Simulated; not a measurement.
# Cu2Ga2Se4, PBEsol with spin-orbit coupling: a self-consistent calculation at fixed positions

Program: an electronic-structure code (development build), plane waves with its own PAW datasets. The cell matches entry 1563485 of the Crystallography Open Database, at 0.979 times its volume per atom.

## Input

Lengths are in Å, energies in eV and positions fractional. Keys for the starting density, mixing and convergence are left out.

```yaml
crystal:
  lattice:
    - [0.0, 5.579966, 0.0]
    - [5.579966, 0.0, 0.0]
    - [2.789983, 2.789983, -5.474605]
  atoms:
    - { symbol: Cu, position: [0.0, 0.0, 0.0], spin: 1, spin_axis: [0.41344, 0.41344, -0.81126] }
    - { symbol: Cu, position: [0.75, 0.25, 0.5], spin: 1, spin_axis: [0.41344, 0.41344, -0.81126] }
    - { symbol: Ga, position: [0.5, 0.5, 0.0] }
    - { symbol: Ga, position: [0.25, 0.75, 0.5] }
    - { symbol: Se, position: [0.375, 0.37562, 0.75] }
    - { symbol: Se, position: [0.62438, 0.125, 0.25] }
    - { symbol: Se, position: [0.875, 0.87438, 0.75] }
    - { symbol: Se, position: [0.12562, 0.625, 0.25] }
kpoints:
  mp_grid: { grid: [4, 4, 4], shift: [0.0, 0.0, 0.5] }
magnetization:
  noncollinear: true
  spin_orbit: true
scf:
  occupations: { method: fermi_dirac }
hamiltonian:
  pseudopotentials: { kind: paw_fr }
  xc: pbesol
basis:
  ecutwfc: 420
```

## Result

- Free energy: -42365.8732 eV per cell, -5295.7342 eV per atom (its zero depends on the PAW datasets)
- Energy extrapolated to zero smearing: -42365.8729 eV per cell
- Valence electrons: 128
- k-points at the start of the run: 32
- Spin: spinor wavefunctions, with every site's spin moment under 0.01 μB

Electrons near each atom are the smooth valence density's integral over a sphere (radii in Å: Cu 1.40, Ga 1.40, Se 1.40). The spheres may overlap, only waves up to 11 Å⁻¹ are summed, and the values aren't ionic charges.

| Atom | Electrons |
|---|---|
| Cu 1 | 18.62 |
| Cu 2 | 18.62 |
| Ga 3 | 12.18 |
| Ga 4 | 12.18 |
| Se 5 | 15.15 |
| Se 6 | 15.15 |
| Se 7 | 15.15 |
| Se 8 | 15.15 |

Long-wave Fourier components of the smooth valence density, as its integral over the cell times exp(-iG·r), in electrons:

| h k l | d, Å | Re | Im |
|---|---|---|---|
| 0 1 0 | 4.972 | 5.96 | -5.96 |
| 0 1 1 | 4.972 | 5.96 | 5.96 |
| 1 0 0 | 4.972 | 5.96 | 5.96 |
| 1 0 1 | 4.972 | 5.96 | -5.96 |
| 1 1 0 | 3.201 | 48.6 | 45.3 |
| 1 1 2 | 3.201 | 48.6 | -45.3 |
| 1 -1 1 | 3.201 | 48.6 | 45.3 |
| 1 -1 -1 | 3.201 | 48.6 | -45.3 |
| 0 1 2 | 3.054 | 5.69 | -5.69 |
| 0 1 -1 | 3.054 | 5.69 | 5.69 |
| 1 0 2 | 3.054 | 5.69 | 5.69 |
| 1 0 -1 | 3.054 | 5.69 | -5.69 |
| 0 2 1 | 2.790 | 4.10 | 0.00 |
| 2 0 1 | 2.790 | 4.10 | 0.00 |

This state isn't known to be the ground state.
